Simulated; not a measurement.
# Tl2Ho2, PBE: a self-consistent calculation at fixed positions

Program: an electronic-structure code (development build), plane waves with its own PAW datasets. The cell matches entry 2310948 of the Crystallography Open Database, at 0.976 times its volume per atom.

## Input

Lengths are in Å, energies in eV and positions fractional. Keys for the starting density, mixing and convergence are left out.

```yaml
crystal:
  lattice:
    - [3.69030294, 3.69030294, 0.0]
    - [0.0, 3.69030294, 3.69030294]
    - [3.69030294, 0.0, 3.69030294]
  atoms:
    - { symbol: Tl, position: [0.25, 0.25, 0.25] }
    - { symbol: Tl, position: [0.75, 0.75, 0.75] }
    - { symbol: Ho, position: [0.0, 0.0, 0.0] }
    - { symbol: Ho, position: [0.5, 0.5, 0.5] }
kpoints:
  mp_grid: { grid: [4, 4, 4], shift: [0.0, 0.0, 0.0] }
magnetization:
  spin_polarized: true
scf:
  occupations: { method: fermi_dirac }
hamiltonian:
  pseudopotentials: { kind: paw }
  xc: pbe
basis:
  ecutwfc: 420
```

## Result

- Free energy: -45528.3954 eV per cell, -11382.0989 eV per atom (its zero depends on the PAW datasets)
- Energy extrapolated to zero smearing: -45528.2567 eV per cell
- Valence electrons: 68
- k-points at the start of the run: 36 (the crystal's symmetry wasn't imposed)
- Spin: collinear
- Total spin moment of the cell: about 0.0 μB

Electrons near each atom are the smooth valence density's integral over a sphere (radii in Å: Tl 1.40, Ho 1.40). The spheres may overlap, only waves up to 11 Å⁻¹ are summed, and the values aren't ionic charges. The spin moments are the program's own, from other spheres that don't overlap.

| Atom | Electrons | Spin moment, μB |
|---|---|---|
| Tl 1 | 11.47 | 0.00 |
| Tl 2 | 11.47 | 0.00 |
| Ho 3 | 18.92 | -3.45 |
| Ho 4 | 18.92 | 3.45 |

Long-wave Fourier components of the smooth valence density, as its integral over the cell times exp(-iG·r), in electrons:

| h k l | d, Å | Re | Im |
|---|---|---|---|
| 1 1 0 | 3.690 | 13.7 | 0.00 |
| 0 1 1 | 3.690 | 13.7 | 0.00 |
| 1 0 1 | 3.690 | 13.7 | 0.00 |
| 0 1 -1 | 2.609 | 36.0 | 0.00 |
| 1 0 -1 | 2.609 | 36.0 | 0.00 |
| 1 2 1 | 2.609 | 36.0 | 0.00 |
| 1 -1 0 | 2.609 | 36.0 | 0.00 |
| 2 1 1 | 2.609 | 36.0 | 0.00 |
| 1 1 2 | 2.609 | 36.0 | 0.00 |
| 0 2 0 | 2.131 | 12.0 | 0.00 |
| 2 0 0 | 2.131 | 12.0 | 0.00 |
| 0 0 2 | 2.131 | 12.0 | 0.00 |
| 2 2 2 | 2.131 | 12.0 | 0.00 |
| 2 2 0 | 1.845 | 23.3 | 0.00 |

This state isn't known to be the ground state. An open f shell has many self-consistent states, and a run often ends in a higher one.
